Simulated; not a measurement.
# Hg2CuHf, a composed functional: a self-consistent calculation at fixed positions

Program: an electronic-structure code (development build), plane waves with its own PAW datasets. The cell is strained, with displaced atoms. It was generated, and needn't be a real material.

## Input

Lengths are in Å, energies in eV and positions fractional. Keys for the starting density, mixing and convergence are left out.

```yaml
crystal:
  lattice:
    - [0.073676, 3.466517, 3.363379]
    - [3.61528, 0.001304, 3.435752]
    - [3.572124, 3.495732, 0.044461]
  atoms:
    - { symbol: Hg, position: [0.993428, 0.969915, 0.056931], spin: 0.0 }
    - { symbol: Hg, position: [0.734033, 0.755672, 0.763626], spin: 0.0 }
    - { symbol: Cu, position: [0.548089, 0.497563, 0.392869], spin: 1.0 }
    - { symbol: Hf, position: [0.303232, 0.212276, 0.210787], spin: 0.0 }
kpoints:
  mp_grid: { grid: [3, 3, 3], shift: [0, 0, 0] }
magnetization:
  spin_polarized: true
scf:
  occupations: { method: methfessel_paxton, width: 0.0328 }
hamiltonian:
  pseudopotentials: { kind: paw }
  xc:
    exchange: pbe
    correlation: pbe
    exx: { coeff: 0.364, omega: 0.274 }
basis:
  ecutwfc: 420
```

## Result

The hybrid ran on the mesh above. Its free energy and density were then corrected to a 5×5×5 mesh, by adding the change that a PBE run showed between the two meshes.

- Free energy: -49981.0316 eV per cell, -12495.2579 eV per atom (its zero depends on the PAW datasets)
- Valence electrons: 85
- k-points at the start of the run: 14
- Spin: collinear
- Total spin moment of the cell: about 0.0 μB

Electrons near each atom are the smooth valence density's integral over a sphere (radii in Å: Hg 1.40, Cu 1.40, Hf 1.40). The spheres may overlap, only waves up to 11 Å⁻¹ are summed, and the values aren't ionic charges. The spin moments are the program's own, from other spheres that don't overlap.

| Atom | Electrons | Spin moment, μB |
|---|---|---|
| Hg 1 | 18.79 | 0.00 |
| Hg 2 | 18.64 | 0.00 |
| Cu 3 | 18.48 | 0.00 |
| Hf 4 | 23.64 | 0.02 |

Long-wave Fourier components of the smooth valence density, as its integral over the cell times exp(-iG·r), in electrons:

| h k l | d, Å | Re | Im |
|---|---|---|---|
| 1 1 1 | 4.051 | -3.32 | -3.32 |
| 0 1 0 | 4.050 | 3.97 | -1.82 |
| 0 0 1 | 3.983 | 7.68 | -19.8 |
| 1 0 0 | 3.938 | -8.55 | 1.55 |
| 0 1 1 | 3.555 | -4.81 | 0.39 |
| 1 0 1 | 3.480 | -4.92 | 2.77 |
| 1 1 0 | 3.376 | -3.96 | -0.30 |
| 1 1 2 | 2.498 | 40.0 | 11.4 |
| 1 2 1 | 2.490 | 46.9 | 10.9 |
| 1 -1 0 | 2.476 | 45.6 | -12.3 |
| 0 1 -1 | 2.433 | 43.9 | -2.39 |
| 2 1 1 | 2.413 | 47.3 | -1.64 |
| 1 0 -1 | 2.408 | 38.5 | -13.1 |
| 1 2 2 | 2.153 | 11.5 | -15.3 |

This state isn't known to be the ground state.
